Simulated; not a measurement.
# Pb2Ni3S2, PBE0: a self-consistent calculation at fixed positions

Program: an electronic-structure code (development build), plane waves with its own PAW datasets. The cell matches entry 9000048 of the Crystallography Open Database, at 1.025 times its volume per atom.

## Input

Lengths are in Å, energies in eV and positions fractional. Keys for the starting density, mixing and convergence are left out.

```yaml
crystal:
  lattice:
    - [2.811202, -1.623046, -4.590669]
    - [0.0, 3.246102, -4.590669]
    - [2.811202, 1.623046, 4.590669]
  atoms:
    - { symbol: Pb, position: [0.0, 0.0, 0.0] }
    - { symbol: Pb, position: [0.5, 0.5, 0.5] }
    - { symbol: Ni, position: [0.5, 0.0, 0.5] }
    - { symbol: Ni, position: [0.0, 0.5, 0.5] }
    - { symbol: Ni, position: [0.0, 0.0, 0.5] }
    - { symbol: S, position: [0.285, 0.285, 0.855] }
    - { symbol: S, position: [0.715, 0.715, 0.145] }
kpoints:
  mp_grid: { grid: [2, 2, 2], shift: [0, 0, 0] }
magnetization:
  spin_polarized: false
scf:
  occupations: { method: fermi_dirac, width: 0.028 }
hamiltonian:
  pseudopotentials: { kind: paw }
  xc: pbe0
total_charge: -2
basis:
  ecutwfc: 420
```

## Result

The hybrid ran on the mesh above. Its free energy and density were then corrected to a 4×4×4 mesh, by adding the change that a PBE run showed between the two meshes.

- Free energy: -43110.3131 eV per cell, -6158.6162 eV per atom (its zero depends on the PAW datasets)
- Valence electrons: 96
- k-points at the start of the run: 4
- Spin: not polarised

Electrons near each atom are the smooth valence density's integral over a sphere (radii in Å: Pb 1.40, Ni 1.38, S 1.32). The spheres may overlap, only waves up to 11 Å⁻¹ are summed, and the values aren't ionic charges.

| Atom | Electrons |
|---|---|
| Pb 1 | 12.15 |
| Pb 2 | 12.17 |
| Ni 3 | 17.89 |
| Ni 4 | 17.89 |
| Ni 5 | 17.89 |
| S 6 | 5.53 |
| S 7 | 5.53 |

Long-wave Fourier components of the smooth valence density, as its integral over the cell times exp(-iG·r), in electrons:

| h k l | d, Å | Re | Im |
|---|---|---|---|
| 0 0 1 | 4.591 | -42.5 | 0.00 |
| 1 0 0 | 4.591 | 14.0 | 0.00 |
| 1 1 -1 | 4.591 | 14.0 | 0.00 |
| 0 1 0 | 4.591 | 14.0 | 0.00 |
| 0 1 -1 | 3.976 | -3.10 | 0.00 |
| 1 0 -1 | 3.976 | -3.10 | 0.00 |
| 1 1 0 | 3.976 | -3.10 | 0.00 |
| 1 0 1 | 2.811 | 3.54 | 0.00 |
| 1 1 -2 | 2.811 | 3.54 | 0.00 |
| 0 1 1 | 2.811 | 3.54 | 0.00 |
| 2 1 -1 | 2.811 | 5.21 | 0.00 |
| 1 2 -1 | 2.811 | 5.21 | 0.00 |
| 1 -1 0 | 2.811 | 5.21 | 0.00 |
| 0 1 -2 | 2.397 | 8.96 | 0.00 |

This state isn't known to be the ground state.
